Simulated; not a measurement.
# Ge4S4, r2SCAN: a self-consistent calculation at fixed positions

Program: an electronic-structure code (development build), plane waves with its own PAW datasets. The cell is a known structure type with other elements put in, then strained and with its atoms displaced. It was generated, and needn't be a real material.

## Input

Lengths are in Å, energies in eV and positions fractional. Keys for the starting density, mixing and convergence are left out.

```yaml
crystal:
  lattice:
    - [1.79626, 3.126957, -0.032584]
    - [-1.796985, 3.127376, 0.016371]
    - [-0.21166, -0.040472, 15.672736]
  atoms:
    - { symbol: Ge, position: [0.388291, 0.32155, 0.169285] }
    - { symbol: Ge, position: [0.685799, 0.613039, 0.671525] }
    - { symbol: Ge, position: [0.34328, 0.300652, 0.330298] }
    - { symbol: Ge, position: [0.65669, 0.648004, 0.812754] }
    - { symbol: S, position: [0.320423, 0.334097, 0.601934] }
    - { symbol: S, position: [0.618494, 0.690912, 0.088201] }
    - { symbol: S, position: [0.406907, 0.345853, 0.896751] }
    - { symbol: S, position: [0.716574, 0.619483, 0.391645] }
kpoints:
  mp_grid: { grid: [6, 6, 2], shift: [0.0, 0.5, 0.0] }
magnetization:
  spin_polarized: false
scf:
  occupations: { method: fermi_dirac }
  lower_state_search: "off"
hamiltonian:
  pseudopotentials: { kind: paw }
  xc: r2scan
basis:
  ecutwfc: 500
```

## Result

- Free energy: -20832.5146 eV per cell, -2604.0643 eV per atom (its zero depends on the PAW datasets)
- Energy extrapolated to zero smearing: -20832.4097 eV per cell
- Valence electrons: 80
- k-points at the start of the run: 36
- Spin: not polarised

Electrons near each atom are the smooth valence density's integral over a sphere (radii in Å: Ge 1.40, S 1.32). The spheres may overlap, only waves up to 11 Å⁻¹ are summed, and the values aren't ionic charges.

| Atom | Electrons |
|---|---|
| Ge 1 | 12.95 |
| Ge 2 | 13.24 |
| Ge 3 | 13.21 |
| Ge 4 | 13.13 |
| S 5 | 5.38 |
| S 6 | 5.29 |
| S 7 | 5.29 |
| S 8 | 5.48 |

Long-wave Fourier components of the smooth valence density, as the integral over the cell of the density times exp(-iG·r), in electrons:

| h k l | d, Å | Re | Im |
|---|---|---|---|
| 0 0 1 | 15.668 | -0.78 | 1.03 |
| 0 0 2 | 7.834 | -23.7 | -1.16 |
| 0 0 3 | 5.223 | 2.35 | -4.47 |
| 0 0 4 | 3.917 | -25.4 | -2.45 |
| 0 0 5 | 3.134 | 2.80 | 3.90 |
| 1 1 0 | 3.127 | -18.8 | -1.29 |
| 0 1 0 | 3.115 | -26.7 | -4.09 |
| 1 0 0 | 3.115 | -28.3 | 3.24 |
| 1 0 -1 | 3.070 | 19.7 | -2.27 |
| 1 1 -1 | 3.070 | -22.5 | -0.56 |
| 0 1 1 | 3.068 | -22.1 | -4.34 |
| 1 1 1 | 3.064 | 29.2 | 4.15 |
| 0 1 -1 | 3.043 | 24.6 | 6.40 |
| 1 0 1 | 3.040 | -26.2 | 2.29 |

This state isn't known to be the ground state.
